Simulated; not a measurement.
# As4Ag2La2, r2SCAN: a self-consistent calculation at fixed positions

Program: an electronic-structure code (development build), plane waves with its own PAW datasets. The cell is a known structure type with other elements put in, at an estimated volume. It was generated, and needn't be a real material.

## Input

Lengths are in Å, energies in eV and positions fractional. Keys for the starting density, mixing and convergence are left out.

```yaml
crystal:
  lattice:
    - [4.115644, 0.0, 0.0]
    - [0.0, 4.115644, 0.0]
    - [0.0, 0.0, 10.439967]
  atoms:
    - { symbol: As, position: [0.75, 0.25, 0.0] }
    - { symbol: As, position: [0.25, 0.75, 0.0] }
    - { symbol: As, position: [0.25, 0.25, 0.66203] }
    - { symbol: As, position: [0.75, 0.75, 0.33797] }
    - { symbol: Ag, position: [0.75, 0.25, 0.5] }
    - { symbol: Ag, position: [0.25, 0.75, 0.5] }
    - { symbol: La, position: [0.25, 0.25, 0.23719] }
    - { symbol: La, position: [0.75, 0.75, 0.76281] }
kpoints:
  mp_grid: { grid: [5, 5, 2], shift: [0.5, 0.5, 0.5] }
magnetization:
  spin_polarized: false
scf:
  occupations: { method: fermi_dirac }
  lower_state_search: "off"
hamiltonian:
  pseudopotentials: { kind: paw }
  xc: r2scan
basis:
  ecutwfc: 500
```

## Result

- Free energy: -47202.8469 eV per cell, -5900.3559 eV per atom (its zero depends on the PAW datasets)
- Energy extrapolated to zero smearing: -47202.7950 eV per cell
- Valence electrons: 120
- k-points at the start of the run: 6
- Spin: not polarised

Electrons near each atom are the smooth valence density's integral over a sphere (radii in Å: As 1.40, Ag 1.40, La 1.40). The spheres may overlap, only waves up to 11 Å⁻¹ are summed, and the values aren't ionic charges.

| Atom | Electrons |
|---|---|
| As 1 | 13.91 |
| As 2 | 13.91 |
| As 3 | 14.27 |
| As 4 | 14.27 |
| Ag 5 | 18.27 |
| Ag 6 | 18.27 |
| La 7 | 8.21 |
| La 8 | 8.21 |

Long-wave Fourier components of the smooth valence density, as its integral over the cell times exp(-iG·r), in electrons:

| h k l | d, Å | Re | Im |
|---|---|---|---|
| 0 0 1 | 10.440 | -21.3 | 0.00 |
| 0 0 2 | 5.220 | 32.1 | 0.00 |
| 0 1 1 | 3.829 | 8.61 | 0.00 |
| 0 1 -1 | 3.829 | -8.61 | 0.00 |
| 1 0 1 | 3.829 | 8.61 | 0.00 |
| 1 0 -1 | 3.829 | -8.61 | 0.00 |
| 0 0 3 | 3.480 | 13.7 | 0.00 |
| 0 1 2 | 3.232 | -20.3 | 0.00 |
| 0 1 -2 | 3.232 | 20.3 | 0.00 |
| 1 0 2 | 3.232 | -20.3 | 0.00 |
| 1 0 -2 | 3.232 | 20.3 | 0.00 |
| 1 1 0 | 2.910 | 17.2 | 0.00 |
| 1 -1 0 | 2.910 | -17.2 | 0.00 |
| 1 1 1 | 2.803 | 4.74 | 0.00 |

This state isn't known to be the ground state.
